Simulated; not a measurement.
# Se2Ge2W2, PBE0: a self-consistent calculation at fixed positions

Program: an electronic-structure code (development build), plane waves with its own PAW datasets. The cell is a known structure type with other elements put in, at an estimated volume. It was generated, and needn't be a real material.

## Input

Lengths are in Å, energies in eV and positions fractional. Keys for the starting density, mixing and convergence are left out.

```yaml
crystal:
  lattice:
    - [3.639985, 0.0, 0.0]
    - [0.0, 3.639985, 0.0]
    - [0.0, 0.0, 8.088854]
  atoms:
    - { symbol: Se, position: [0.0, 0.5, 0.618] }
    - { symbol: Se, position: [0.5, 0.0, 0.382] }
    - { symbol: Ge, position: [0.0, 0.0, 0.0] }
    - { symbol: Ge, position: [0.5, 0.5, 0.0] }
    - { symbol: W, position: [0.0, 0.5, 0.267], spin: 1.0 }
    - { symbol: W, position: [0.5, 0.0, 0.733], spin: 1.0 }
kpoints:
  mp_grid: { grid: [5, 5, 3], shift: [0, 0, 0] }
magnetization:
  spin_polarized: true
scf:
  occupations: { method: fermi_dirac }
hamiltonian:
  pseudopotentials: { kind: paw }
  xc: pbe0
basis:
  ecutwfc: 420
```

## Result

- Free energy: -40296.2373 eV per cell, -6716.0396 eV per atom (its zero depends on the PAW datasets)
- Energy extrapolated to zero smearing: -40296.2268 eV per cell
- Valence electrons: 88
- k-points at the start of the run: 12
- Spin: collinear
- Total spin moment of the cell: about 2.6 μB

Electrons near each atom are the smooth valence density's integral over a sphere (radii in Å: Se 1.40, Ge 1.40, W 1.40). The spheres may overlap, only waves up to 11 Å⁻¹ are summed, and the values aren't ionic charges. The spin moments are the program's own, from other spheres that don't overlap.

| Atom | Electrons | Spin moment, μB |
|---|---|---|
| Se 1 | 15.14 | -0.02 |
| Se 2 | 15.14 | -0.02 |
| Ge 3 | 13.19 | -0.06 |
| Ge 4 | 13.19 | -0.06 |
| W 5 | 12.17 | 1.09 |
| W 6 | 12.17 | 1.09 |

Long-wave Fourier components of the smooth valence density, as its integral over the cell times exp(-iG·r), in electrons:

| h k l | d, Å | Re | Im |
|---|---|---|---|
| 0 0 1 | 8.089 | 1.43 | 0.00 |
| 0 0 2 | 4.044 | 5.76 | 0.00 |
| 0 1 1 | 3.319 | 0.00 | 0.57 |
| 0 1 -1 | 3.319 | 0.00 | -0.57 |
| 1 0 1 | 3.319 | 0.00 | -0.57 |
| 1 0 -1 | 3.319 | 0.00 | 0.57 |
| 0 1 2 | 2.706 | 0.00 | 17.5 |
| 0 1 -2 | 2.706 | 0.00 | -17.5 |
| 1 0 2 | 2.706 | 0.00 | -17.5 |
| 1 0 -2 | 2.706 | 0.00 | 17.5 |
| 0 0 3 | 2.696 | 34.1 | 0.00 |
| 1 1 0 | 2.574 | -13.8 | 0.00 |
| 1 -1 0 | 2.574 | -13.8 | 0.00 |
| 1 1 1 | 2.453 | 32.0 | 0.00 |

This state isn't known to be the ground state.
